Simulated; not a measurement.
# HfSe2, PBE: a self-consistent calculation at fixed positions

Program: an electronic-structure code (development build), plane waves with its own PAW datasets. The system is an isolated atom, molecule or cluster in a periodic box.

## Input

Lengths are in Å, energies in eV and positions fractional. Keys for the starting density, mixing and convergence are left out.

```yaml
crystal:
  lattice:
    - [14.012132, 0.0, 0.0]
    - [0.0, 14.012132, 0.0]
    - [0.0, 0.0, 14.012132]
  atoms:
    - { symbol: Hf, position: [0.5, 0.5, 0.5] }
    - { symbol: Se, position: [0.356598969, 0.5, 0.395551743] }
    - { symbol: Se, position: [0.589127816, 0.366170226, 0.410362926] }
kpoints:
  mp_grid: { grid: [1, 1, 1], shift: [0.0, 0.0, 0.0] }
magnetization:
  spin_polarized: false
scf:
  occupations: { method: fermi_dirac }
  lower_state_search: "off"
hamiltonian:
  pseudopotentials: { kind: paw }
  xc: pbe
basis:
  ecutwfc: 420
```

## Result

- Free energy: -26657.2310 eV per cell, -8885.7437 eV per atom (its zero depends on the PAW datasets)
- Energy extrapolated to zero smearing: -26657.1732 eV per cell
- Valence electrons: 58
- k-points at the start of the run: 1
- Spin: not polarised

Electrons near each atom are the smooth valence density's integral over a sphere (radii in Å: Hf 1.40, Se 1.40). The spheres may overlap, only waves up to 11 Å⁻¹ are summed, and the values aren't ionic charges.

| Atom | Electrons |
|---|---|
| Hf 1 | 23.81 |
| Se 2 | 14.88 |
| Se 3 | 14.82 |

Long-wave Fourier components of the smooth valence density, as its integral over the cell times exp(-iG·r), in electrons:

| h k l | d, Å | Re | Im |
|---|---|---|---|
| 0 0 1 | 14.012 | -51.0 | -18.3 |
| 0 1 0 | 14.012 | -51.4 | -11.9 |
| 1 0 0 | 14.012 | -48.2 | -4.06 |
| 0 1 1 | 9.908 | 39.4 | 25.1 |
| 0 1 -1 | 9.908 | 51.7 | -5.26 |
| 1 0 1 | 9.908 | 40.1 | 15.8 |
| 1 0 -1 | 9.908 | 46.2 | -10.4 |
| 1 1 0 | 9.908 | 49.0 | 16.6 |
| 1 -1 0 | 9.908 | 36.6 | -3.22 |
| 1 1 1 | 8.090 | -34.3 | -26.9 |
| 1 1 -1 | 8.090 | -53.3 | 0.55 |
| 1 -1 1 | 8.090 | -34.2 | -4.02 |
| 1 -1 -1 | 8.090 | -32.7 | 10.6 |
| 0 0 2 | 7.006 | 33.8 | 28.0 |

This state isn't known to be the ground state.
